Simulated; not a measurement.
# O6B2Mg2Na4, r2SCAN: a self-consistent calculation at fixed positions

Program: an electronic-structure code (development build), plane waves with its own PAW datasets. The cell is a slab in vacuum. It was generated, and needn't be a real material.

## Input

Lengths are in Å, energies in eV and positions fractional. Keys for the starting density, mixing and convergence are left out.

```yaml
crystal:
  lattice:
    - [5.301904, 0.0, 0.0]
    - [-0.004761, 7.668979, 0.0]
    - [0.0, 0.0, 14.328143]
  atoms:
    - { symbol: O, position: [0.957566, 0.928861, 0.106071] }
    - { symbol: O, position: [0.544654, 0.929819, 0.106412] }
    - { symbol: O, position: [0.044777, 0.51966, 0.160924] }
    - { symbol: O, position: [0.452619, 0.516522, 0.15952] }
    - { symbol: B, position: [0.748512, 0.985597, 0.140087] }
    - { symbol: B, position: [0.247517, 0.456526, 0.123644] }
    - { symbol: O, position: [0.749737, 0.094158, 0.205129] }
    - { symbol: O, position: [0.246284, 0.345108, 0.06064] }
    - { symbol: Mg, position: [0.758416, 0.300543, 0.030834] }
    - { symbol: Mg, position: [0.244211, 0.141935, 0.233329] }
    - { symbol: Na, position: [0.747671, 0.668773, 0.090039] }
    - { symbol: Na, position: [0.749284, 0.367616, 0.232763] }
    - { symbol: Na, position: [0.246294, 0.073537, 0.032657] }
    - { symbol: Na, position: [0.249264, 0.774151, 0.175272] }
kpoints:
  mp_grid: { grid: [4, 3, 1], shift: [0.5, 0.5, 0.0] }
magnetization:
  spin_polarized: false
scf:
  occupations: { method: fermi_dirac }
  lower_state_search: "off"
hamiltonian:
  pseudopotentials: { kind: paw }
  xc: r2scan
basis:
  ecutwfc: 500
```

## Result

- Free energy: -13535.9439 eV per cell, -966.8531 eV per atom (its zero depends on the PAW datasets)
- Energy extrapolated to zero smearing: -13535.8609 eV per cell
- Valence electrons: 98
- k-points at the start of the run: 6
- Spin: not polarised

Electrons near each atom are the smooth valence density's integral over a sphere (radii in Å: O 0.95, B 1.15, Mg 1.40, Na 1.40). The spheres may overlap, only waves up to 11 Å⁻¹ are summed, and the values aren't ionic charges.

| Atom | Electrons |
|---|---|
| O 1 | 5.99 |
| O 2 | 6.01 |
| O 3 | 5.98 |
| O 4 | 5.98 |
| B 5 | 7.04 |
| B 6 | 6.88 |
| O 7 | 5.96 |
| O 8 | 5.97 |
| Mg 9 | 8.56 |
| Mg 10 | 8.55 |
| Na 11 | 8.57 |
| Na 12 | 8.56 |
| Na 13 | 8.59 |
| Na 14 | 8.60 |

Long-wave Fourier components of the smooth valence density, as its integral over the cell times exp(-iG·r), in electrons:

| h k l | d, Å | Re | Im |
|---|---|---|---|
| 0 0 1 | 14.328 | 58.4 | -64.4 |
| 0 1 0 | 7.669 | 2.49 | -12.3 |
| 0 0 2 | 7.164 | -5.79 | -58.9 |
| 0 1 1 | 6.761 | -3.33 | -4.98 |
| 0 1 -1 | 6.761 | 6.98 | -4.20 |
| 1 0 0 | 5.302 | 1.01 | -0.16 |
| 0 1 2 | 5.235 | 8.49 | 0.26 |
| 0 1 -2 | 5.235 | -3.91 | -1.03 |
| 1 0 -1 | 4.972 | 1.38 | 0.93 |
| 0 0 3 | 4.776 | -21.3 | -15.6 |
| 1 -1 0 | 4.362 | -1.26 | -6.46 |
| 1 1 0 | 4.360 | 1.57 | -7.86 |
| 1 0 2 | 4.262 | 0.14 | 1.38 |
| 1 0 -2 | 4.262 | 0.39 | 1.99 |

This state isn't known to be the ground state.
